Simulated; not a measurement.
# Ga4Ba, PBE with spin-orbit coupling: a self-consistent calculation at fixed positions

Program: an electronic-structure code (development build), plane waves with its own PAW datasets. The cell is strained, with displaced atoms. It was generated, and needn't be a real material.

## Input

Lengths are in Å, energies in eV and positions fractional. Keys for the starting density, mixing and convergence are left out.

```yaml
crystal:
  lattice:
    - [-0.046574, 4.531286, -0.000853]
    - [4.287782, -0.046574, 0.076101]
    - [2.030401, 2.243367, -5.382209]
  atoms:
    - { symbol: Ga, position: [0.747069, 0.26308, 0.511564] }
    - { symbol: Ga, position: [0.234452, 0.721477, 0.507896] }
    - { symbol: Ga, position: [0.397981, 0.3954, 0.224325] }
    - { symbol: Ga, position: [0.624774, 0.61297, 0.769229] }
    - { symbol: Ba, position: [0.993355, 0.001406, 0.980033] }
kpoints:
  mp_grid: { grid: [4, 5, 4], shift: [0.5, 0.5, 0.5] }
magnetization:
  noncollinear: true
  spin_orbit: true
scf:
  occupations: { method: cold, width: 0.2528 }
hamiltonian:
  pseudopotentials: { kind: paw_fr }
  xc: pbe
basis:
  ecutwfc: 420
```

## Result

- Free energy: -21088.4240 eV per cell, -4217.6848 eV per atom (its zero depends on the PAW datasets)
- Energy extrapolated to zero smearing: -21088.4259 eV per cell
- Valence electrons: 62
- k-points at the start of the run: 40
- Spin: spinor wavefunctions, with every site's spin moment under 0.01 μB

Electrons near each atom are the smooth valence density's integral over a sphere (radii in Å: Ga 1.40, Ba 1.40). The spheres may overlap, only waves up to 11 Å⁻¹ are summed, and the values aren't ionic charges.

| Atom | Electrons |
|---|---|
| Ga 1 | 12.04 |
| Ga 2 | 12.05 |
| Ga 3 | 12.13 |
| Ga 4 | 12.23 |
| Ba 5 | 7.42 |

Long-wave Fourier components of the smooth valence density, as the integral over the cell of the density times exp(-iG·r), in electrons:

| h k l | d, Å | Re | Im |
|---|---|---|---|
| 0 0 1 | 5.417 | -12.7 | 2.32 |
| 1 0 0 | 4.180 | -9.68 | 1.42 |
| 1 0 1 | 4.179 | -11.6 | 1.75 |
| 0 1 0 | 4.033 | -13.6 | 0.24 |
| 0 1 1 | 3.939 | -7.21 | 0.66 |
| 1 -1 0 | 3.147 | 3.69 | -0.84 |
| 1 1 1 | 3.081 | 3.70 | -1.71 |
| 1 0 -1 | 2.824 | 12.0 | -1.18 |
| 1 0 2 | 2.824 | 13.6 | 0.49 |
| 0 1 -1 | 2.810 | 14.1 | -0.59 |
| 1 -1 1 | 2.751 | 23.0 | -0.46 |
| 0 1 2 | 2.716 | 9.86 | 0.98 |
| 0 0 2 | 2.709 | 3.09 | -2.07 |
| 1 1 0 | 2.707 | 22.5 | 1.57 |

This state isn't known to be the ground state.
